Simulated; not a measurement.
# Cl2B2N2H9, a composed functional: a self-consistent calculation at fixed positions

Program: an electronic-structure code (development build), plane waves with its own PAW datasets. The cell is a crystal's, with a point defect. It was generated, and needn't be a real material.

## Input

Lengths are in Å, energies in eV and positions fractional. Keys for the starting density, mixing and convergence are left out.

```yaml
crystal:
  lattice:
    - [3.425964, 3.043409, 0.003785]
    - [3.432596, -3.050914, 0.029839]
    - [-0.041593, 0.036472, -8.510954]
  atoms:
    - { symbol: Cl, position: [0.656628, 0.343172, 0.155182] }
    - { symbol: Cl, position: [0.345381, 0.653556, 0.6536] }
    - { symbol: B, position: [0.852706, 0.138753, 0.977099] }
    - { symbol: B, position: [0.143127, 0.854276, 0.476567] }
    - { symbol: "N", position: [0.10303, 0.893676, 0.049004] }
    - { symbol: "N", position: [0.897713, 0.104889, 0.545775] }
    - { symbol: H, position: [0.973007, 0.321226, 0.911285] }
    - { symbol: H, position: [0.031004, 0.687161, 0.410629] }
    - { symbol: H, position: [0.312298, 0.970795, 0.407035] }
    - { symbol: H, position: [0.213082, 0.788593, 0.954013] }
    - { symbol: H, position: [0.782747, 0.209097, 0.451344] }
    - { symbol: H, position: [0.009582, 0.746384, 0.115707] }
    - { symbol: H, position: [0.993165, 0.254004, 0.614768] }
    - { symbol: H, position: [0.262103, 0.982635, 0.118088] }
    - { symbol: H, position: [0.742295, 0.015961, 0.616417] }
kpoints:
  mp_grid: { grid: [4, 4, 2], shift: [0.0, 0.0, 0.5] }
magnetization:
  spin_polarized: false
scf:
  occupations: { method: fermi_dirac, width: 0.0922 }
  lower_state_search: "off"
hamiltonian:
  pseudopotentials: { kind: paw }
  xc: { exchange: r2scan, correlation: pbe }
basis:
  ecutwfc: 500
```

## Result

- Free energy: -3399.7359 eV per cell, -226.6491 eV per atom (its zero depends on the PAW datasets)
- Energy extrapolated to zero smearing: -3399.6726 eV per cell
- Valence electrons: 39
- k-points at the start of the run: 16
- Spin: not polarised

Electrons near each atom are the smooth valence density's integral over a sphere (radii in Å: Cl 1.28, B 1.15, N 1.02, H 0.66). The spheres may overlap, only waves up to 11 Å⁻¹ are summed, and the values aren't ionic charges.

| Atom | Electrons |
|---|---|
| Cl 1 | 6.30 |
| Cl 2 | 6.31 |
| B 3 | 3.07 |
| B 4 | 3.63 |
| N 5 | 5.55 |
| N 6 | 5.54 |
| H 7 | 0.80 |
| H 8 | 0.88 |
| H 9 | 0.85 |
| H 10 | 0.91 |
| H 11 | 0.89 |
| H 12 | 0.94 |
| H 13 | 0.92 |
| H 14 | 0.88 |
| H 15 | 0.88 |

Long-wave Fourier components of the smooth valence density, as its integral over the cell times exp(-iG·r), in electrons:

| h k l | d, Å | Re | Im |
|---|---|---|---|
| 0 0 1 | 8.510 | -0.91 | -0.65 |
| 0 1 0 | 4.560 | 5.31 | 0.25 |
| 1 0 0 | 4.551 | 6.44 | -0.80 |
| 0 0 2 | 4.255 | 9.53 | -12.4 |
| 0 1 -1 | 4.041 | 2.47 | -1.17 |
| 1 0 -1 | 4.013 | -3.25 | 1.39 |
| 1 0 1 | 4.013 | 3.63 | 1.48 |
| 0 1 1 | 3.998 | -3.72 | -2.29 |
| 1 1 0 | 3.429 | 19.6 | -0.56 |
| 1 1 -1 | 3.192 | -0.41 | -0.42 |
| 1 1 1 | 3.170 | 0.34 | -0.56 |
| 0 1 -2 | 3.131 | 8.21 | -0.47 |
| 1 0 -2 | 3.108 | 8.04 | -1.73 |
| 1 0 2 | 3.108 | 9.14 | 1.09 |

This state isn't known to be the ground state.
